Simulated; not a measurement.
# Tl2K2O2, r2SCAN: a self-consistent calculation at fixed positions

Program: an electronic-structure code (development build), plane waves with its own PAW datasets. The cell is strained, with displaced atoms. It was generated, and needn't be a real material.

## Input

Lengths are in Å, energies in eV and positions fractional. Keys for the starting density, mixing and convergence are left out.

```yaml
crystal:
  lattice:
    - [0.029355, 3.653218, -0.010454]
    - [6.485038, -1.774442, 0.014411]
    - [1.794673, 0.031874, -6.120839]
  atoms:
    - { symbol: Tl, position: [0.350301, 0.711333, 0.840075] }
    - { symbol: Tl, position: [0.618832, 0.27198, 0.163732] }
    - { symbol: K, position: [0.129333, 0.253895, 0.645133] }
    - { symbol: K, position: [0.900665, 0.747148, 0.354347] }
    - { symbol: O, position: [0.749959, 0.513012, 0.765597] }
    - { symbol: O, position: [0.265534, 0.500299, 0.261084] }
kpoints:
  mp_grid: { grid: [5, 3, 3], shift: [0.0, 0.5, 0.5] }
magnetization:
  spin_polarized: false
scf:
  occupations: { method: fermi_dirac }
  lower_state_search: "off"
hamiltonian:
  pseudopotentials: { kind: paw }
  xc: r2scan
basis:
  ecutwfc: 500
```

## Result

- Free energy: -27140.3370 eV per cell, -4523.3895 eV per atom (its zero depends on the PAW datasets)
- Energy extrapolated to zero smearing: -27140.3370 eV per cell
- Valence electrons: 56
- k-points at the start of the run: 23
- Spin: not polarised

Electrons near each atom are the smooth valence density's integral over a sphere (radii in Å: Tl 1.40, K 1.40, O 0.95). The spheres may overlap, only waves up to 11 Å⁻¹ are summed, and the values aren't ionic charges.

| Atom | Electrons |
|---|---|
| Tl 1 | 11.26 |
| Tl 2 | 11.21 |
| K 3 | 7.88 |
| K 4 | 7.89 |
| O 5 | 5.57 |
| O 6 | 5.55 |

Long-wave Fourier components of the smooth valence density, as the integral over the cell of the density times exp(-iG·r), in electrons:

| h k l | d, Å | Re | Im |
|---|---|---|---|
| 0 1 0 | 6.239 | -16.0 | 0.32 |
| 0 0 1 | 6.123 | 2.43 | -0.18 |
| 0 1 1 | 5.150 | -8.21 | -0.66 |
| 0 1 -1 | 3.863 | 3.73 | 0.85 |
| 1 0 0 | 3.519 | -2.66 | -1.83 |
| 1 -1 0 | 3.493 | -1.69 | -1.10 |
| 1 0 1 | 3.169 | -4.63 | 1.55 |
| 0 2 1 | 3.160 | 4.05 | -0.45 |
| 1 -1 -1 | 3.134 | -2.08 | -0.63 |
| 0 2 0 | 3.120 | -14.5 | -2.07 |
| 0 1 2 | 3.115 | -12.5 | -2.25 |
| 0 0 2 | 3.062 | -18.3 | 1.72 |
| 1 0 -1 | 2.945 | -14.1 | -0.19 |
| 1 -1 1 | 2.943 | -14.5 | -0.37 |

This state isn't known to be the ground state.
